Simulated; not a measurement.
# SeTh, PBE: a self-consistent calculation at fixed positions

Program: an electronic-structure code (development build), plane waves with its own PAW datasets. The cell is a known structure type with other elements put in, then strained and with its atoms displaced. It was generated, and needn't be a real material.

## Input

Lengths are in Å, energies in eV and positions fractional. Keys for the starting density, mixing and convergence are left out.

```yaml
crystal:
  lattice:
    - [0.004114, 2.918902, 3.011095]
    - [2.920039, -0.075744, 3.090953]
    - [2.816504, 2.895225, 0.027791]
  atoms:
    - { symbol: Se, position: [0.959127, 0.910655, 0.995591] }
    - { symbol: Th, position: [0.526007, 0.42752, 0.450425] }
kpoints:
  mp_grid: { grid: [5, 5, 5], shift: [0.0, 0.5, 0.0] }
magnetization:
  spin_polarized: false
scf:
  occupations: { method: fermi_dirac, width: 0.0335 }
  lower_state_search: "off"
hamiltonian:
  pseudopotentials: { kind: paw }
  xc: pbe
basis:
  ecutwfc: 420
```

## Result

- Free energy: -18705.5276 eV per cell, -9352.7638 eV per atom (its zero depends on the PAW datasets)
- Energy extrapolated to zero smearing: -18705.5256 eV per cell
- Valence electrons: 28
- k-points at the start of the run: 63
- Spin: not polarised

Electrons near each atom are the smooth valence density's integral over a sphere (radii in Å: Se 1.40, Th 1.40). The spheres may overlap, only waves up to 11 Å⁻¹ are summed, and the values aren't ionic charges.

| Atom | Electrons |
|---|---|
| Se 1 | 15.37 |
| Th 2 | 8.64 |

Long-wave Fourier components of the smooth valence density, as the integral over the cell of the density times exp(-iG·r), in electrons:

| h k l | d, Å | Re | Im |
|---|---|---|---|
| 0 1 0 | 3.503 | 5.56 | 4.14 |
| 1 1 1 | 3.384 | 3.82 | 6.08 |
| 1 0 0 | 3.381 | 6.62 | 3.80 |
| 0 0 1 | 3.340 | 7.19 | -1.14 |
| 1 1 0 | 3.035 | 11.3 | 9.13 |
| 1 0 1 | 2.943 | 13.9 | 3.55 |
| 0 1 1 | 2.864 | 11.2 | 8.21 |
| 0 1 -1 | 2.131 | 8.54 | 4.43 |
| 1 2 1 | 2.121 | 2.01 | 9.34 |
| 2 1 1 | 2.096 | 4.88 | 7.87 |
| 1 -1 0 | 2.088 | 8.81 | -3.18 |
| 1 0 -1 | 2.046 | 8.82 | 1.28 |
| 1 1 2 | 2.019 | 5.73 | 6.91 |
| 1 2 0 | 1.849 | 0.91 | 6.52 |

This state isn't known to be the ground state.
